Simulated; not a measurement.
# O3Gd2, a composed functional: a self-consistent calculation at fixed positions

Program: an electronic-structure code (development build), plane waves with its own PAW datasets. The cell is a known structure type with other elements put in, at an estimated volume. It was generated, and needn't be a real material.

## Input

Lengths are in Å, energies in eV and positions fractional. Keys for the starting density, mixing and convergence are left out.

```yaml
crystal:
  lattice:
    - [3.967088, 0.0, 0.0]
    - [-1.983544, 3.435601, 0.0]
    - [0.0, 0.0, 6.154151]
  atoms:
    - { symbol: O, position: [0.3333, 0.6667, 0.63] }
    - { symbol: O, position: [0.6667, 0.3333, 0.37] }
    - { symbol: O, position: [0.0, 0.0, 0.0] }
    - { symbol: Gd, position: [0.3333, 0.6667, 0.235], spin: 7.0 }
    - { symbol: Gd, position: [0.6667, 0.3333, 0.765], spin: -7.0 }
kpoints:
  mp_grid: { grid: [3, 3, 2], shift: [0, 0, 0] }
magnetization:
  spin_polarized: true
scf:
  occupations: { method: fermi_dirac }
hamiltonian:
  pseudopotentials: { kind: paw }
  xc: { exchange: pbe, correlation: pbe, exx: { coeff: 0.247 } }
basis:
  ecutwfc: 420
```

## Result

The hybrid ran on the mesh above. Its free energy and density were then corrected to a 5×5×3 mesh, by adding the change that a PBE run showed between the two meshes.

- Free energy: -20376.9815 eV per cell, -4075.3963 eV per atom (its zero depends on the PAW datasets)
- Valence electrons: 54
- k-points at the start of the run: 8
- Spin: collinear
- Total spin moment of the cell: about 0.0 μB

Electrons near each atom are the smooth valence density's integral over a sphere (radii in Å: O 0.95, Gd 1.40). The spheres may overlap, only waves up to 11 Å⁻¹ are summed, and the values aren't ionic charges. The spin moments are the program's own, from other spheres that don't overlap.

| Atom | Electrons | Spin moment, μB |
|---|---|---|
| O 1 | 5.67 | 0.02 |
| O 2 | 5.67 | -0.02 |
| O 3 | 5.59 | 0.00 |
| Gd 4 | 15.50 | 6.92 |
| Gd 5 | 15.50 | -6.92 |

Long-wave Fourier components of the smooth valence density, as its integral over the cell times exp(-iG·r), in electrons:

| h k l | d, Å | Re | Im |
|---|---|---|---|
| 0 0 1 | 6.154 | 0.64 | 0.00 |
| 0 1 0 | 3.436 | -11.5 | 0.00 |
| 1 0 0 | 3.436 | -11.5 | 0.00 |
| 1 -1 0 | 3.436 | -11.5 | 0.00 |
| 0 0 2 | 3.077 | -16.9 | 0.00 |
| 0 1 1 | 3.000 | 18.8 | 0.00 |
| 0 1 -1 | 3.000 | -5.27 | 0.00 |
| 1 0 1 | 3.000 | -5.27 | 0.00 |
| 1 0 -1 | 3.000 | 18.8 | 0.00 |
| 1 -1 1 | 3.000 | 18.8 | 0.00 |
| 1 -1 -1 | 3.000 | -5.26 | 0.00 |
| 1 0 2 | 2.292 | 2.74 | 0.00 |
| 1 0 -2 | 2.292 | 20.5 | 0.00 |
| 0 1 2 | 2.292 | 20.5 | 0.00 |

This state isn't known to be the ground state.
